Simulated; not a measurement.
# Cu2Yb2Ge2, PBE +U: a self-consistent calculation at fixed positions

Program: an electronic-structure code (development build), plane waves with its own PAW datasets. The cell matches entry 1535248 of the Crystallography Open Database, at 0.986 times its volume per atom.

## Input

Lengths are in Å, energies in eV and positions fractional. Keys for the starting density, mixing and convergence are left out.

```yaml
crystal:
  lattice:
    - [4.19339163, 0.0, 0.0]
    - [-2.09669581, 3.63157906, 0.0]
    - [0.0, 0.0, 7.00524104]
  atoms:
    - { symbol: Cu, position: [0.3333, 0.6667, 0.7119] }
    - { symbol: Cu, position: [0.6666, 0.3333, 0.2119] }
    - { symbol: Yb, position: [0.0, 0.0, 0.0] }
    - { symbol: Yb, position: [0.0, 0.0, 0.5] }
    - { symbol: Ge, position: [0.3333, 0.6667, 0.2752] }
    - { symbol: Ge, position: [0.6666, 0.3333, 0.7752] }
kpoints:
  mp_grid: { grid: [5, 5, 3], shift: [0.0, 0.0, 0.0] }
magnetization:
  spin_polarized: true
scf:
  occupations: { method: fermi_dirac }
hamiltonian:
  pseudopotentials: { kind: paw }
  xc: pbe
  hubbard:
    projectors: all-electron-ortho-atomic
    sites:
      - { species: Cu, l: d, u_eff: 3.51 }
      - { species: Yb, l: f, u_eff: 4.78 }
basis:
  ecutwfc: 420
```

## Result

- Free energy: -49431.0069 eV per cell, -8238.5011 eV per atom (its zero depends on the PAW datasets)
- Energy extrapolated to zero smearing: -49430.9334 eV per cell
- Valence electrons: 114
- k-points at the start of the run: 24
- Spin: collinear, with every site's spin moment under 0.01 μB

Electrons near each atom are the smooth valence density's integral over a sphere (radii in Å: Cu 1.40, Yb 1.40, Ge 1.40). The spheres may overlap, only waves up to 11 Å⁻¹ are summed, and the values aren't ionic charges.

| Atom | Electrons |
|---|---|
| Cu 1 | 18.81 |
| Cu 2 | 18.81 |
| Yb 3 | 22.23 |
| Yb 4 | 22.23 |
| Ge 5 | 13.20 |
| Ge 6 | 13.20 |

Long-wave Fourier components of the smooth valence density, as its integral over the cell times exp(-iG·r), in electrons:

| h k l | d, Å | Re | Im |
|---|---|---|---|
| 1 0 0 | 3.632 | 9.99 | -0.01 |
| 1 -1 0 | 3.632 | 9.99 | -0.01 |
| 0 1 0 | 3.632 | 10.0 | 0.00 |
| 0 0 2 | 3.503 | -11.7 | -7.75 |
| 1 0 1 | 3.224 | 8.07 | 8.98 |
| 1 0 -1 | 3.224 | -8.08 | 8.97 |
| 1 -1 1 | 3.224 | -8.07 | -8.98 |
| 1 -1 -1 | 3.224 | 8.08 | -8.97 |
| 0 1 1 | 3.224 | -8.08 | -8.98 |
| 0 1 -1 | 3.224 | 8.08 | -8.98 |
| 1 0 2 | 2.521 | 49.5 | 3.43 |
| 1 0 -2 | 2.521 | 49.5 | -3.42 |
| 1 -1 2 | 2.521 | 49.5 | 3.43 |
| 1 -1 -2 | 2.521 | 49.5 | -3.42 |

This state isn't known to be the ground state.
